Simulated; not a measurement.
# S12Ni4, RPBE: a self-consistent calculation at fixed positions

Program: an electronic-structure code (development build), plane waves with its own PAW datasets. The cell is a known structure type with other elements put in, at an estimated volume. It was generated, and needn't be a real material.

## Input

Lengths are in Å, energies in eV and positions fractional. Keys for the starting density, mixing and convergence are left out.

```yaml
crystal:
  lattice:
    - [-4.128394, 4.128394, 4.128394]
    - [4.128394, -4.128394, 4.128394]
    - [4.128394, 4.128394, -4.128394]
  atoms:
    - { symbol: S, position: [0.49294, 0.33509, 0.15785] }
    - { symbol: S, position: [0.17724, 0.33509, 0.84215] }
    - { symbol: S, position: [0.50706, 0.66491, 0.84215] }
    - { symbol: S, position: [0.82276, 0.66491, 0.15785] }
    - { symbol: S, position: [0.15785, 0.49294, 0.33509] }
    - { symbol: S, position: [0.84215, 0.17724, 0.33509] }
    - { symbol: S, position: [0.84215, 0.50706, 0.66491] }
    - { symbol: S, position: [0.15785, 0.82276, 0.66491] }
    - { symbol: S, position: [0.33509, 0.15785, 0.49294] }
    - { symbol: S, position: [0.33509, 0.84215, 0.17724] }
    - { symbol: S, position: [0.66491, 0.84215, 0.50706] }
    - { symbol: S, position: [0.66491, 0.15785, 0.82276] }
    - { symbol: Ni, position: [0.5, 0.5, 0.5] }
    - { symbol: Ni, position: [0.0, 0.0, 0.5] }
    - { symbol: Ni, position: [0.5, 0.0, 0.0] }
    - { symbol: Ni, position: [0.0, 0.5, 0.0] }
kpoints:
  mp_grid: { grid: [3, 3, 3], shift: [0.5, 0.5, 0.5] }
magnetization:
  spin_polarized: false
scf:
  occupations: { method: gaussian, width: 0.0151 }
  lower_state_search: "off"
hamiltonian:
  pseudopotentials: { kind: paw }
  xc: rpbe
basis:
  ecutwfc: 420
```

## Result

- Free energy: -34241.6084 eV per cell, -2140.1005 eV per atom (its zero depends on the PAW datasets)
- Energy extrapolated to zero smearing: -34241.6066 eV per cell
- Valence electrons: 144
- k-points at the start of the run: 4
- Spin: not polarised

Electrons near each atom are the smooth valence density's integral over a sphere (radii in Å: S 1.32, Ni 1.38). The spheres may overlap, only waves up to 11 Å⁻¹ are summed, and the values aren't ionic charges.

| Atom | Electrons |
|---|---|
| S 1 | 5.13 |
| S 2 | 5.13 |
| S 3 | 5.13 |
| S 4 | 5.13 |
| S 5 | 5.13 |
| S 6 | 5.13 |
| S 7 | 5.13 |
| S 8 | 5.13 |
| S 9 | 5.13 |
| S 10 | 5.13 |
| S 11 | 5.13 |
| S 12 | 5.13 |
| Ni 13 | 17.98 |
| Ni 14 | 17.98 |
| Ni 15 | 17.98 |
| Ni 16 | 17.98 |

Long-wave Fourier components of the smooth valence density, as its integral over the cell times exp(-iG·r), in electrons:

| h k l | d, Å | Re | Im |
|---|---|---|---|
| 0 0 1 | 5.838 | -4.55 | 0.00 |
| 0 1 0 | 5.838 | -4.55 | 0.00 |
| 0 1 -1 | 5.838 | -4.55 | 0.00 |
| 1 0 0 | 5.838 | -4.55 | 0.00 |
| 1 0 -1 | 5.838 | -4.55 | 0.00 |
| 1 -1 0 | 5.838 | -4.55 | 0.00 |
| 1 1 -1 | 4.128 | -59.3 | 0.00 |
| 1 -1 1 | 4.128 | -59.3 | 0.00 |
| 1 -1 -1 | 4.128 | -59.3 | 0.00 |
| 0 2 -1 | 3.371 | -4.07 | 0.00 |
| 1 1 0 | 3.371 | -4.07 | 0.00 |
| 1 1 -2 | 3.371 | -4.07 | 0.00 |
| 2 0 -1 | 3.371 | -4.07 | 0.00 |
| 0 1 1 | 3.371 | -4.07 | 0.00 |

This state isn't known to be the ground state.
